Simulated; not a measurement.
# Sn3Cd2F7, PBE: a self-consistent calculation at fixed positions

Program: an electronic-structure code (development build), plane waves with its own PAW datasets. The cell is disordered. It was generated, and needn't be a real material.

## Input

Lengths are in Å, energies in eV and positions fractional. Keys for the starting density, mixing and convergence are left out.

```yaml
crystal:
  lattice:
    - [4.509024, 1.008365, 0.922882]
    - [0.254953, 5.256994, -0.226077]
    - [0.517849, 0.691901, 7.26474]
  atoms:
    - { symbol: Sn, position: [0.821775, 0.82925, 0.482233] }
    - { symbol: Sn, position: [0.457844, 0.642873, 0.302117] }
    - { symbol: Sn, position: [0.19296, 0.615769, 0.739943] }
    - { symbol: Cd, position: [0.693705, 0.183045, 0.80058] }
    - { symbol: Cd, position: [0.260573, 0.198721, 0.200738] }
    - { symbol: F, position: [0.280774, 0.897277, 0.947861] }
    - { symbol: F, position: [0.642225, 0.819573, 0.001778] }
    - { symbol: F, position: [0.66297, 0.647944, 0.788555] }
    - { symbol: F, position: [0.754511, 0.2781, 0.417249] }
    - { symbol: F, position: [0.764705, 0.472794, 0.007009] }
    - { symbol: F, position: [0.320327, 0.242359, 0.523051] }
    - { symbol: F, position: [0.110942, 0.232948, 0.912125] }
kpoints:
  mp_grid: { grid: [4, 4, 3], shift: [0.0, 0.0, 0.5] }
magnetization:
  spin_polarized: false
scf:
  occupations: { method: fermi_dirac }
  lower_state_search: "off"
hamiltonian:
  pseudopotentials: { kind: paw }
  xc: pbe
basis:
  ecutwfc: 420
```

## Result

- Free energy: -40226.7064 eV per cell, -3352.2255 eV per atom (its zero depends on the PAW datasets)
- Energy extrapolated to zero smearing: -40226.6446 eV per cell
- Valence electrons: 131
- k-points at the start of the run: 26
- Spin: not polarised

Electrons near each atom are the smooth valence density's integral over a sphere (radii in Å: Sn 1.40, Cd 1.40, F 0.96). The spheres may overlap, only waves up to 11 Å⁻¹ are summed, and the values aren't ionic charges.

| Atom | Electrons |
|---|---|
| Sn 1 | 12.23 |
| Sn 2 | 12.22 |
| Sn 3 | 12.07 |
| Cd 4 | 18.62 |
| Cd 5 | 18.61 |
| F 6 | 6.71 |
| F 7 | 6.74 |
| F 8 | 6.75 |
| F 9 | 6.69 |
| F 10 | 6.75 |
| F 11 | 6.67 |
| F 12 | 6.71 |

Long-wave Fourier components of the smooth valence density, as its integral over the cell times exp(-iG·r), in electrons:

| h k l | d, Å | Re | Im |
|---|---|---|---|
| 0 0 1 | 7.017 | 8.86 | 8.61 |
| 0 1 0 | 5.098 | 0.08 | -11.2 |
| 1 0 0 | 4.381 | -14.1 | 2.68 |
| 1 0 1 | 4.290 | -20.7 | 2.22 |
| 0 1 -1 | 4.158 | 6.45 | -4.13 |
| 0 1 1 | 4.091 | -0.78 | -6.87 |
| 1 1 0 | 3.820 | -6.21 | -4.26 |
| 1 1 1 | 3.734 | -22.5 | -9.05 |
| 0 0 2 | 3.509 | -8.76 | 20.7 |
| 1 0 -1 | 3.324 | 14.7 | -9.13 |
| 1 0 2 | 3.208 | -8.11 | 11.4 |
| 1 1 -1 | 3.072 | 12.2 | -34.2 |
| 1 -1 0 | 2.979 | 8.82 | 3.19 |
| 1 -1 1 | 2.963 | -10.1 | -27.7 |

This state isn't known to be the ground state.
